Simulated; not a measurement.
# TiGe, a composed functional: a self-consistent calculation at fixed positions

Program: an electronic-structure code (development build), plane waves with its own PAW datasets. The cell is a known structure type with other elements put in, at an estimated volume. It was generated, and needn't be a real material.

## Input

Lengths are in Å, energies in eV and positions fractional. Keys for the starting density, mixing and convergence are left out.

```yaml
crystal:
  lattice:
    - [0.0, 2.43768034, 2.43768034]
    - [2.43768034, 0.0, 2.43768034]
    - [2.43768034, 2.43768034, 0.0]
  atoms:
    - { symbol: Ti, position: [0.0, 0.0, 0.0], spin: 1.0 }
    - { symbol: Ge, position: [0.5, 0.5, 0.5] }
kpoints:
  mp_grid: { grid: [4, 4, 4], shift: [0, 0, 0] }
magnetization:
  spin_polarized: true
scf:
  occupations: { method: gaussian, width: 0.2199 }
hamiltonian:
  pseudopotentials: { kind: paw }
  xc:
    exchange: pbe
    correlation: pbe
    exx: { coeff: 0.41, omega: 0.18 }
basis:
  ecutwfc: 420
```

## Result

The hybrid ran on the mesh above. Its free energy and density were then corrected to a 6×6×6 mesh, by adding the change that a PBE run showed between the two meshes.

- Free energy: -6795.8477 eV per cell, -3397.9238 eV per atom (its zero depends on the PAW datasets)
- Valence electrons: 26
- k-points at the start of the run: 8
- Spin: collinear, with every site's spin moment under 0.01 μB

Electrons near each atom are the smooth valence density's integral over a sphere (radii in Å: Ti 1.40, Ge 1.40). The spheres may overlap, only waves up to 11 Å⁻¹ are summed, and the values aren't ionic charges.

| Atom | Electrons |
|---|---|
| Ti 1 | 11.40 |
| Ge 2 | 13.65 |

Long-wave Fourier components of the smooth valence density, as its integral over the cell times exp(-iG·r), in electrons:

| h k l | d, Å | Re | Im |
|---|---|---|---|
| 0 0 1 | 2.815 | -2.51 | 0.00 |
| 0 1 0 | 2.815 | -2.51 | 0.00 |
| 1 0 0 | 2.815 | -2.51 | 0.00 |
| 1 1 1 | 2.815 | -2.51 | 0.00 |
| 0 1 1 | 2.438 | 14.4 | 0.00 |
| 1 0 1 | 2.438 | 14.4 | 0.00 |
| 1 1 0 | 2.438 | 14.4 | 0.00 |
| 0 1 -1 | 1.724 | 10.3 | 0.00 |
| 1 0 -1 | 1.724 | 10.3 | 0.00 |
| 1 1 2 | 1.724 | 10.3 | 0.00 |
| 1 2 1 | 1.724 | 10.3 | 0.00 |
| 1 -1 0 | 1.724 | 10.3 | 0.00 |
| 2 1 1 | 1.724 | 10.3 | 0.00 |
| 0 1 2 | 1.470 | -2.59 | 0.00 |

This state isn't known to be the ground state.
